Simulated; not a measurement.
# Nb12Ge24, PBE: a self-consistent calculation at fixed positions

Program: an electronic-structure code (development build), plane waves with its own PAW datasets. The cell is disordered. It was generated, and needn't be a real material.

## Input

Lengths are in Å, energies in eV and positions fractional. Keys for the starting density, mixing and convergence are left out.

```yaml
crystal:
  lattice:
    - [8.580051, -0.326254, 0.962586]
    - [0.53878, 8.589957, -0.082643]
    - [0.268301, 1.1207, 8.891651]
  atoms:
    - { symbol: Nb, position: [0.025753, 0.347074, 0.85578] }
    - { symbol: Nb, position: [0.176826, 0.631664, 0.108818] }
    - { symbol: Nb, position: [0.608791, 0.462478, 0.734135] }
    - { symbol: Nb, position: [0.980449, 0.365734, 0.53501] }
    - { symbol: Nb, position: [0.553175, 0.473039, 0.071385] }
    - { symbol: Nb, position: [0.257265, 0.358478, 0.304244] }
    - { symbol: Nb, position: [0.609575, 0.919468, 0.595858] }
    - { symbol: Nb, position: [0.477759, 0.848645, 0.241988] }
    - { symbol: Nb, position: [0.182559, 0.015907, 0.31511] }
    - { symbol: Nb, position: [0.28265, 0.948487, 0.996724] }
    - { symbol: Nb, position: [0.286239, 0.451195, 0.609262] }
    - { symbol: Nb, position: [0.433923, 0.168499, 0.752666] }
    - { symbol: Ge, position: [0.514403, 0.546926, 0.361056] }
    - { symbol: Ge, position: [0.857785, 0.22586, 0.322456] }
    - { symbol: Ge, position: [0.75989, 0.571182, 0.459404] }
    - { symbol: Ge, position: [0.823052, 0.585617, 0.877381] }
    - { symbol: Ge, position: [0.731868, 0.723483, 0.089429] }
    - { symbol: Ge, position: [0.476107, 0.163755, 0.106998] }
    - { symbol: Ge, position: [0.773139, 0.16939, 0.837847] }
    - { symbol: Ge, position: [0.094823, 0.677071, 0.431533] }
    - { symbol: Ge, position: [0.769052, 0.828752, 0.319478] }
    - { symbol: Ge, position: [0.714093, 0.213816, 0.578688] }
    - { symbol: Ge, position: [0.322185, 0.430652, 0.90432] }
    - { symbol: Ge, position: [0.580539, 0.857738, 0.901662] }
    - { symbol: Ge, position: [0.076054, 0.043698, 0.798369] }
    - { symbol: Ge, position: [0.979766, 0.855768, 0.011824] }
    - { symbol: Ge, position: [0.219471, 0.15501, 0.560886] }
    - { symbol: Ge, position: [0.903219, 0.979655, 0.472806] }
    - { symbol: Ge, position: [0.921892, 0.11779, 0.082168] }
    - { symbol: Ge, position: [0.86363, 0.731968, 0.630154] }
    - { symbol: Ge, position: [0.388258, 0.739477, 0.537314] }
    - { symbol: Ge, position: [0.493725, 0.266045, 0.448997] }
    - { symbol: Ge, position: [0.858695, 0.439499, 0.119855] }
    - { symbol: Ge, position: [0.182923, 0.227325, 0.072881] }
    - { symbol: Ge, position: [0.360841, 0.709833, 0.82763] }
    - { symbol: Ge, position: [0.097723, 0.687063, 0.757105] }
kpoints:
  mp_grid: { grid: [2, 2, 2], shift: [0.0, 0.5, 0.0] }
magnetization:
  spin_polarized: false
scf:
  occupations: { method: cold, width: 0.0727 }
  lower_state_search: "off"
hamiltonian:
  pseudopotentials: { kind: paw }
  xc: pbe
basis:
  ecutwfc: 420
```

## Result

- Free energy: -157692.1496 eV per cell, -4380.3375 eV per atom (its zero depends on the PAW datasets)
- Energy extrapolated to zero smearing: -157692.1458 eV per cell
- Valence electrons: 492
- k-points at the start of the run: 4
- Spin: not polarised

Electrons near each atom are the smooth valence density's integral over a sphere (radii in Å: Nb 1.40, Ge 1.40). The spheres may overlap, only waves up to 11 Å⁻¹ are summed, and the values aren't ionic charges.

| Atom | Electrons |
|---|---|
| Nb 1 | 11.47 |
| Nb 2 | 11.14 |
| Nb 3 | 11.29 |
| Nb 4 | 11.38 |
| Nb 5 | 11.28 |
| Nb 6 | 11.40 |
| Nb 7 | 11.36 |
| Nb 8 | 11.27 |
| Nb 9 | 11.31 |
| Nb 10 | 11.45 |
| Nb 11 | 11.50 |
| Nb 12 | 11.36 |
| Ge 13 | 13.28 |
| Ge 14 | 13.18 |
| Ge 15 | 13.24 |
| Ge 16 | 13.42 |
| Ge 17 | 13.42 |
| Ge 18 | 12.91 |
| Ge 19 | 12.91 |
| Ge 20 | 12.87 |
| Ge 21 | 13.22 |
| Ge 22 | 13.48 |
| Ge 23 | 13.39 |
| Ge 24 | 13.05 |
| Ge 25 | 13.13 |
| Ge 26 | 13.24 |
| Ge 27 | 13.29 |
| Ge 28 | 13.31 |
| Ge 29 | 13.19 |
| Ge 30 | 13.35 |
| Ge 31 | 13.13 |
| Ge 32 | 13.24 |
| Ge 33 | 13.12 |
| Ge 34 | 13.43 |
| Ge 35 | 13.23 |
| Ge 36 | 13.07 |

Long-wave Fourier components of the smooth valence density, as the integral over the cell of the density times exp(-iG·r), in electrons:

| h k l | d, Å | Re | Im |
|---|---|---|---|
| 0 0 1 | 8.824 | -0.08 | 13.6 |
| 1 0 0 | 8.560 | 8.46 | 7.16 |
| 0 1 0 | 8.548 | -13.1 | -2.25 |
| 1 0 1 | 6.601 | 16.0 | -11.7 |
| 0 1 1 | 6.526 | 3.39 | -3.02 |
| 1 1 0 | 6.072 | -2.19 | -5.10 |
| 1 -1 0 | 6.026 | 31.6 | 2.64 |
| 0 1 -1 | 5.814 | 9.84 | 8.84 |
| 1 0 -1 | 5.771 | 0.02 | -13.1 |
| 1 1 1 | 5.474 | -21.6 | -16.3 |
| 1 -1 1 | 5.007 | 3.45 | -25.3 |
| 1 -1 -1 | 4.946 | 0.83 | 20.1 |
| 1 1 -1 | 4.635 | 7.78 | -26.0 |
| 0 0 2 | 4.412 | 40.5 | 8.09 |

This state isn't known to be the ground state.
